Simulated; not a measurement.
# Ba2ZrO6Pb, a composed functional: a self-consistent calculation at fixed positions

Program: an electronic-structure code (development build), plane waves with its own PAW datasets. The cell is a crystal's, with a point defect. It was generated, and needn't be a real material.

## Input

Lengths are in Å, energies in eV and positions fractional. Keys for the starting density, mixing and convergence are left out.

```yaml
crystal:
  lattice:
    - [-0.119744, 4.307346, 4.587615]
    - [4.11271, 0.080573, 4.387298]
    - [4.109945, 4.104264, 0.083338]
  atoms:
    - { symbol: Ba, position: [0.239227, 0.273683, 0.252132] }
    - { symbol: Ba, position: [0.758957, 0.742245, 0.731344] }
    - { symbol: Zr, position: [0.494017, 0.514364, 0.464998] }
    - { symbol: O, position: [0.739798, 0.284565, 0.254297] }
    - { symbol: O, position: [0.266967, 0.733762, 0.23887] }
    - { symbol: O, position: [0.260794, 0.736499, 0.763711] }
    - { symbol: O, position: [0.774569, 0.219135, 0.750407] }
    - { symbol: O, position: [0.24529, 0.245937, 0.770622] }
    - { symbol: O, position: [0.726294, 0.777408, 0.272991] }
    - { symbol: Pb, position: [0.020597, 0.948631, 0.028209] }
kpoints:
  mp_grid: { grid: [4, 4, 4], shift: [0.0, 0.0, 0.0] }
magnetization:
  spin_polarized: false
scf:
  occupations: { method: gaussian, width: 0.0199 }
  lower_state_search: "off"
hamiltonian:
  pseudopotentials: { kind: paw }
  xc:
    exchange: { pbe: { weight: 1.0, kappa: 1.063, mu: 0.261 } }
    correlation: lyp
total_charge: 1
basis:
  ecutwfc: 420
```

## Result

- Free energy: -31616.5848 eV per cell, -3161.6585 eV per atom (its zero depends on the PAW datasets)
- Energy extrapolated to zero smearing: -31616.5835 eV per cell
- Valence electrons: 81
- k-points at the start of the run: 36
- Spin: not polarised

Electrons near each atom are the smooth valence density's integral over a sphere (radii in Å: Ba 1.40, Zr 1.40, O 0.95, Pb 1.40). The spheres may overlap, only waves up to 11 Å⁻¹ are summed, and the values aren't ionic charges.

| Atom | Electrons |
|---|---|
| Ba 1 | 7.33 |
| Ba 2 | 7.33 |
| Zr 3 | 10.60 |
| O 4 | 5.74 |
| O 5 | 5.87 |
| O 6 | 5.71 |
| O 7 | 5.54 |
| O 8 | 5.57 |
| O 9 | 5.66 |
| Pb 10 | 12.43 |

Long-wave Fourier components of the smooth valence density, as its integral over the cell times exp(-iG·r), in electrons:

| h k l | d, Å | Re | Im |
|---|---|---|---|
| 1 0 0 | 5.112 | 1.43 | -1.78 |
| 1 1 1 | 4.922 | 3.31 | -1.21 |
| 0 1 0 | 4.811 | 0.02 | 4.20 |
| 0 0 1 | 4.798 | 1.70 | -3.68 |
| 1 1 0 | 4.437 | 17.0 | 1.29 |
| 0 1 1 | 4.169 | 16.7 | 3.38 |
| 1 0 1 | 4.158 | 16.5 | -1.60 |
| 2 1 1 | 3.138 | 11.8 | 0.37 |
| 1 0 -1 | 3.078 | 11.5 | -5.16 |
| 1 2 1 | 3.000 | 10.9 | 7.88 |
| 1 -1 0 | 2.986 | 10.4 | 1.29 |
| 0 1 -1 | 2.940 | 9.49 | -0.65 |
| 1 1 2 | 2.903 | 9.65 | -0.04 |
| 2 1 0 | 2.723 | 1.66 | 0.41 |

This state isn't known to be the ground state.
